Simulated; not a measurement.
# Tl3Se3As, PBEsol with spin-orbit coupling: a self-consistent calculation at fixed positions

Program: an electronic-structure code (development build), plane waves with its own PAW datasets. The cell is strained, with displaced atoms. It was generated, and needn't be a real material.

## Input

Lengths are in Å, energies in eV and positions fractional. Keys for the starting density, mixing and convergence are left out.

```yaml
crystal:
  lattice:
    - [5.123419, 3.088124, 2.341442]
    - [-4.938614, 2.836173, 2.25934]
    - [-0.125794, -5.705404, 2.036632]
  atoms:
    - { symbol: Tl, position: [0.239904, 0.235335, 0.618904] }
    - { symbol: Tl, position: [0.555051, 0.196983, 0.185916] }
    - { symbol: Tl, position: [0.201347, 0.585356, 0.200348] }
    - { symbol: Se, position: [0.652491, 0.643137, 0.029985] }
    - { symbol: Se, position: [0.062675, 0.640319, 0.634993] }
    - { symbol: Se, position: [0.680591, 0.047135, 0.676055] }
    - { symbol: As, position: [0.739938, 0.751386, 0.74467] }
kpoints:
  mp_grid: { grid: [4, 4, 4], shift: [0.5, 0.0, 0.0] }
magnetization:
  noncollinear: true
  spin_orbit: true
scf:
  occupations: { method: fermi_dirac }
hamiltonian:
  pseudopotentials: { kind: paw_fr }
  xc: pbesol
basis:
  ecutwfc: 420
```

## Result

- Free energy: -55077.5761 eV per cell, -7868.2252 eV per atom (its zero depends on the PAW datasets)
- Energy extrapolated to zero smearing: -55077.5245 eV per cell
- Valence electrons: 102
- k-points at the start of the run: 32
- Spin: spinor wavefunctions, with every site's spin moment under 0.01 μB

Electrons near each atom are the smooth valence density's integral over a sphere (radii in Å: Tl 1.40, Se 1.40, As 1.40). The spheres may overlap, only waves up to 11 Å⁻¹ are summed, and the values aren't ionic charges.

| Atom | Electrons |
|---|---|
| Tl 1 | 11.24 |
| Tl 2 | 11.19 |
| Tl 3 | 11.18 |
| Se 4 | 15.12 |
| Se 5 | 14.86 |
| Se 6 | 15.22 |
| As 7 | 14.49 |

Long-wave Fourier components of the smooth valence density, as the integral over the cell of the density times exp(-iG·r), in electrons:

| h k l | d, Å | Re | Im |
|---|---|---|---|
| 1 0 0 | 5.431 | -7.83 | 14.9 |
| 0 1 0 | 5.276 | -8.62 | 15.7 |
| 1 0 -1 | 5.110 | 0.02 | 3.02 |
| 0 0 1 | 5.107 | -2.60 | 20.7 |
| 1 -1 0 | 5.026 | 1.23 | 2.44 |
| 0 1 -1 | 4.897 | 1.51 | -2.58 |
| 1 1 -1 | 3.729 | 11.6 | 4.39 |
| 1 -1 -1 | 3.615 | 17.4 | -11.3 |
| 1 -1 1 | 3.551 | 6.87 | 7.86 |
| 1 1 0 | 3.161 | -23.7 | 23.6 |
| 2 0 -1 | 3.071 | -5.24 | 10.6 |
| 1 0 1 | 3.069 | -26.7 | 19.2 |
| 0 1 1 | 3.060 | -18.1 | 17.2 |
| 2 -1 0 | 3.001 | -13.2 | 11.1 |

This state isn't known to be the ground state.
